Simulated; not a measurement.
# Se4Pb4, PBEsol: a self-consistent calculation at fixed positions

Program: an electronic-structure code (development build), plane waves with its own PAW datasets. The cell is a known structure type with other elements put in, at an estimated volume. It was generated, and needn't be a real material.

## Input

Lengths are in Å, energies in eV and positions fractional. Keys for the starting density, mixing and convergence are left out.

```yaml
crystal:
  lattice:
    - [11.938402, 0.0, 0.0]
    - [0.0, 4.323414, 0.0]
    - [0.0, 0.0, 4.602011]
  atoms:
    - { symbol: Se, position: [0.118, 0.25, 0.103] }
    - { symbol: Se, position: [0.382, 0.75, 0.603] }
    - { symbol: Se, position: [0.618, 0.25, 0.397] }
    - { symbol: Se, position: [0.882, 0.75, 0.897] }
    - { symbol: Pb, position: [0.855, 0.25, 0.479] }
    - { symbol: Pb, position: [0.645, 0.75, 0.979] }
    - { symbol: Pb, position: [0.355, 0.25, 0.021] }
    - { symbol: Pb, position: [0.145, 0.75, 0.521] }
kpoints:
  mp_grid: { grid: [2, 4, 4], shift: [0.0, 0.5, 0.0] }
magnetization:
  spin_polarized: false
scf:
  occupations: { method: fermi_dirac }
  lower_state_search: "off"
hamiltonian:
  pseudopotentials: { kind: paw }
  xc: pbesol
basis:
  ecutwfc: 420
```

## Result

- Free energy: -68719.9615 eV per cell, -8589.9952 eV per atom (its zero depends on the PAW datasets)
- Energy extrapolated to zero smearing: -68719.9603 eV per cell
- Valence electrons: 120
- k-points at the start of the run: 12
- Spin: not polarised

Electrons near each atom are the smooth valence density's integral over a sphere (radii in Å: Se 1.40, Pb 1.40). The spheres may overlap, only waves up to 11 Å⁻¹ are summed, and the values aren't ionic charges.

| Atom | Electrons |
|---|---|
| Se 1 | 14.91 |
| Se 2 | 14.91 |
| Se 3 | 14.91 |
| Se 4 | 14.91 |
| Pb 5 | 11.87 |
| Pb 6 | 11.87 |
| Pb 7 | 11.87 |
| Pb 8 | 11.87 |

Long-wave Fourier components of the smooth valence density, as its integral over the cell times exp(-iG·r), in electrons:

| h k l | d, Å | Re | Im |
|---|---|---|---|
| 2 0 0 | 5.969 | -6.42 | 0.00 |
| 1 0 1 | 4.294 | 6.75 | 0.00 |
| 1 0 -1 | 4.294 | 6.75 | 0.00 |
| 2 0 1 | 3.645 | -24.7 | 0.00 |
| 2 0 -1 | 3.645 | 24.7 | 0.00 |
| 2 1 0 | 3.502 | -14.3 | 0.00 |
| 2 -1 0 | 3.502 | 14.3 | 0.00 |
| 0 1 1 | 3.151 | -31.4 | 0.00 |
| 0 1 -1 | 3.151 | 31.4 | 0.00 |
| 1 1 1 | 3.047 | -47.4 | 0.00 |
| 1 1 -1 | 3.047 | -47.4 | 0.00 |
| 1 -1 1 | 3.047 | 47.4 | 0.00 |
| 1 -1 -1 | 3.047 | 47.4 | 0.00 |
| 3 0 1 | 3.010 | 6.02 | 0.00 |

This state isn't known to be the ground state.
